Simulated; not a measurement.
# Na4SnP2, HSE06: a self-consistent calculation at fixed positions

Program: an electronic-structure code (development build), plane waves with its own PAW datasets. The cell is a known structure type with other elements put in, then strained and with its atoms displaced. It was generated, and needn't be a real material.

## Input

Lengths are in Å, energies in eV and positions fractional. Keys for the starting density, mixing and convergence are left out.

```yaml
crystal:
  lattice:
    - [4.863682, -0.059006, 0.104744]
    - [-2.482941, 4.196059, -0.101866]
    - [0.211477, -2.874501, 8.09946]
  atoms:
    - { symbol: Na, position: [0.231083, 0.409429, 0.62173] }
    - { symbol: Na, position: [0.809888, 0.639417, 0.372588] }
    - { symbol: Sn, position: [0.997424, 0.979866, 0.999538] }
    - { symbol: P, position: [0.0862, 0.182571, 0.278716] }
    - { symbol: P, position: [0.9063, 0.794826, 0.704862] }
    - { symbol: Na, position: [0.405567, 0.823097, 0.21802] }
    - { symbol: Na, position: [0.599596, 0.198863, 0.791989] }
kpoints:
  mp_grid: { grid: [3, 3, 1], shift: [0, 0, 0] }
magnetization:
  spin_polarized: false
scf:
  occupations: { method: fermi_dirac }
hamiltonian:
  pseudopotentials: { kind: paw }
  xc: hse06
basis:
  ecutwfc: 420
```

## Result

The hybrid ran on the mesh above. Its free energy and density were then corrected to a 5×5×3 mesh, by adding the change that a PBE run showed between the two meshes.

- Free energy: -13487.4403 eV per cell, -1926.7772 eV per atom (its zero depends on the PAW datasets)
- Valence electrons: 60
- k-points at the start of the run: 5
- Spin: not polarised

Electrons near each atom are the smooth valence density's integral over a sphere (radii in Å: Na 1.40, Sn 1.40, P 1.39). The spheres may overlap, only waves up to 11 Å⁻¹ are summed, and the values aren't ionic charges.

| Atom | Electrons |
|---|---|
| Na 1 | 8.35 |
| Na 2 | 8.37 |
| Sn 3 | 12.44 |
| P 4 | 4.65 |
| P 5 | 4.52 |
| Na 6 | 8.35 |
| Na 7 | 8.34 |

Long-wave Fourier components of the smooth valence density, as its integral over the cell times exp(-iG·r), in electrons:

| h k l | d, Å | Re | Im |
|---|---|---|---|
| 0 0 1 | 8.059 | 2.65 | -0.38 |
| 1 -1 0 | 4.143 | 9.26 | -1.84 |
| 0 1 -1 | 4.120 | 4.04 | 1.67 |
| 1 0 0 | 4.112 | 6.67 | 0.02 |
| 1 -1 1 | 4.065 | 3.31 | -1.59 |
| 0 0 2 | 4.030 | -8.40 | 0.33 |
| 0 1 0 | 3.910 | 6.42 | 2.68 |
| 1 0 -1 | 3.899 | 4.64 | 2.00 |
| 0 1 -2 | 3.467 | 3.91 | -0.44 |
| 1 0 1 | 3.465 | 2.25 | -0.40 |
| 1 -1 -1 | 3.394 | -0.51 | -1.47 |
| 1 -1 2 | 3.269 | 30.2 | -0.56 |
| 0 1 1 | 3.120 | 31.0 | -2.57 |
| 1 0 -2 | 3.113 | 30.7 | -1.12 |

This state isn't known to be the ground state.
